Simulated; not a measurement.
# Ti8O15, PBE: a self-consistent calculation at fixed positions

Program: an electronic-structure code (development build), plane waves with its own PAW datasets. The cell is a crystal's, with a point defect. It was generated, and needn't be a real material.

## Input

Lengths are in Å, energies in eV and positions fractional. Keys for the starting density, mixing and convergence are left out.

```yaml
crystal:
  lattice:
    - [4.61442986, 4.61442986, 0.0]
    - [-4.61442986, 4.61442986, 0.0]
    - [0.0, 0.0, 5.95261452]
  atoms:
    - { symbol: Ti, position: [0.0, 0.004983047, 0.006355928] }
    - { symbol: Ti, position: [0.0, 0.004983047, 0.493644072] }
    - { symbol: Ti, position: [0.5, 0.5, 0.0] }
    - { symbol: Ti, position: [0.5, 0.5, 0.5] }
    - { symbol: Ti, position: [0.5, 0.0, 0.25] }
    - { symbol: Ti, position: [0.5, 0.0, 0.75] }
    - { symbol: Ti, position: [0.0, 0.5, 0.25] }
    - { symbol: Ti, position: [0.0, 0.492355148, 0.75] }
    - { symbol: O, position: [0.304, 0.0, 0.0] }
    - { symbol: O, position: [0.304, 0.0, 0.5] }
    - { symbol: O, position: [0.804, 0.5, 0.0] }
    - { symbol: O, position: [0.804, 0.5, 0.5] }
    - { symbol: O, position: [0.696, 0.0, 0.0] }
    - { symbol: O, position: [0.696, 0.0, 0.5] }
    - { symbol: O, position: [0.196, 0.5, 0.0] }
    - { symbol: O, position: [0.196, 0.5, 0.5] }
    - { symbol: O, position: [0.5, 0.696, 0.25] }
    - { symbol: O, position: [0.5, 0.696, 0.75] }
    - { symbol: O, position: [0.0, 0.196, 0.25] }
    - { symbol: O, position: [0.0, 0.196, 0.75] }
    - { symbol: O, position: [0.5, 0.304, 0.25] }
    - { symbol: O, position: [0.5, 0.304, 0.75] }
    - { symbol: O, position: [0.0, 0.804, 0.25] }
kpoints:
  mp_grid: { grid: [3, 3, 3], shift: [0.0, 0.0, 0.5] }
magnetization:
  spin_polarized: true
  initial_magnetization: 1.0
scf:
  occupations: { method: fermi_dirac, width: 0.0144 }
hamiltonian:
  pseudopotentials: { kind: paw }
  xc: pbe
basis:
  ecutwfc: 420
total_charge: 1
```

## Result

- Free energy: -28549.2761 eV per cell, -1241.2729 eV per atom (its zero depends on the PAW datasets)
- Energy extrapolated to zero smearing: -28549.2761 eV per cell
- Valence electrons: 185
- k-points at the start of the run: 8
- Spin: collinear
- Total spin moment of the cell: about 1.0 μB

Electrons near each atom are the smooth valence density's integral over a sphere (radii in Å: Ti 1.40, O 0.95). The spheres may overlap, only waves up to 11 Å⁻¹ are summed, and the values aren't ionic charges. The spin moments are the program's own, from other spheres that don't overlap.

| Atom | Electrons | Spin moment, μB |
|---|---|---|
| Ti 1 | 11.60 | 0.13 |
| Ti 2 | 11.60 | 0.13 |
| Ti 3 | 11.79 | 0.00 |
| Ti 4 | 11.79 | 0.00 |
| Ti 5 | 11.78 | 0.01 |
| Ti 6 | 11.79 | 0.00 |
| Ti 7 | 11.79 | 0.01 |
| Ti 8 | 11.63 | 0.09 |
| O 9 | 5.73 | 0.00 |
| O 10 | 5.73 | 0.00 |
| O 11 | 5.73 | 0.00 |
| O 12 | 5.73 | 0.00 |
| O 13 | 5.73 | 0.00 |
| O 14 | 5.73 | 0.00 |
| O 15 | 5.73 | 0.00 |
| O 16 | 5.73 | 0.00 |
| O 17 | 5.74 | 0.00 |
| O 18 | 5.74 | 0.00 |
| O 19 | 5.75 | 0.03 |
| O 20 | 5.74 | 0.00 |
| O 21 | 5.74 | 0.00 |
| O 22 | 5.74 | 0.00 |
| O 23 | 5.74 | 0.00 |

Long-wave Fourier components of the smooth valence density, as its integral over the cell times exp(-iG·r), in electrons:

| h k l | d, Å | Re | Im |
|---|---|---|---|
| 0 1 0 | 6.526 | -1.92 | -6.55 |
| 1 0 0 | 6.526 | -5.83 | 0.00 |
| 0 0 1 | 5.953 | 0.00 | -6.47 |
| 1 1 0 | 4.614 | -1.79 | -6.12 |
| 1 -1 0 | 4.614 | -1.79 | 6.12 |
| 0 1 1 | 4.398 | 5.51 | -2.50 |
| 0 1 -1 | 4.398 | -5.51 | 2.50 |
| 1 0 1 | 4.398 | 0.00 | -6.06 |
| 1 0 -1 | 4.398 | 0.00 | 6.06 |
| 1 1 1 | 3.647 | 5.14 | -2.33 |
| 1 1 -1 | 3.647 | -5.14 | 2.33 |
| 1 -1 1 | 3.647 | -5.14 | -2.33 |
| 1 -1 -1 | 3.647 | 5.14 | 2.33 |
| 0 2 0 | 3.263 | 72.4 | -3.22 |

This state isn't known to be the ground state.
